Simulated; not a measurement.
# CH4, r2SCAN: a self-consistent calculation at fixed positions

Program: an electronic-structure code (development build), plane waves with its own PAW datasets. The system is an isolated atom, molecule or cluster in a periodic box.

## Input

Lengths are in Å, energies in eV and positions fractional. Keys for the starting density, mixing and convergence are left out.

```yaml
crystal:
  lattice:
    - [11.75107, 0.0, 0.0]
    - [0.0, 11.663383, 0.0]
    - [0.0, 0.0, 11.385407]
  atoms:
    - { symbol: C, position: [0.50239412, 0.497611992, 0.512140713] }
    - { symbol: H, position: [0.495365143, 0.567203875, 0.443362889] }
    - { symbol: H, position: [0.429566571, 0.474513668, 0.554741184] }
    - { symbol: H, position: [0.570433429, 0.544287354, 0.556637111] }
    - { symbol: H, position: [0.542659367, 0.432796125, 0.459415445] }
kpoints:
  mp_grid: { grid: [1, 1, 1], shift: [0.0, 0.0, 0.0] }
magnetization:
  spin_polarized: false
scf:
  occupations: { method: fixed }
  lower_state_search: "off"
hamiltonian:
  pseudopotentials: { kind: paw }
  xc: r2scan
basis:
  ecutwfc: 500
```

## Result

- Free energy: -316.2617 eV per cell, -63.2523 eV per atom (its zero depends on the PAW datasets)
- Valence electrons: 8
- k-points at the start of the run: 1
- Spin: not polarised

Electrons near each atom are the smooth valence density's integral over a sphere (radii in Å: C 1.06, H 0.66). The spheres may overlap, only waves up to 11 Å⁻¹ are summed, and the values aren't ionic charges.

| Atom | Electrons |
|---|---|
| C 1 | 4.65 |
| H 2 | 0.83 |
| H 3 | 0.96 |
| H 4 | 0.87 |
| H 5 | 0.89 |

Long-wave Fourier components of the smooth valence density, as its integral over the cell times exp(-iG·r), in electrons:

| h k l | d, Å | Re | Im |
|---|---|---|---|
| 1 0 0 | 11.751 | -7.54 | 0.28 |
| 0 1 0 | 11.663 | -7.54 | 0.05 |
| 0 0 1 | 11.385 | -7.52 | 0.38 |
| 1 1 0 | 8.278 | 7.07 | -0.29 |
| 1 -1 0 | 8.278 | 7.14 | -0.20 |
| 1 0 1 | 8.177 | 7.11 | -0.59 |
| 1 0 -1 | 8.177 | 7.07 | 0.06 |
| 0 1 1 | 8.147 | 7.09 | -0.43 |
| 0 1 -1 | 8.147 | 7.08 | 0.37 |
| 1 1 1 | 6.695 | -6.68 | 0.53 |
| 1 1 -1 | 6.695 | -6.63 | -0.01 |
| 1 -1 1 | 6.695 | -6.73 | 0.62 |
| 1 -1 -1 | 6.695 | -6.71 | -0.22 |
| 2 0 0 | 5.875 | 6.32 | -0.49 |

This state isn't known to be the ground state.
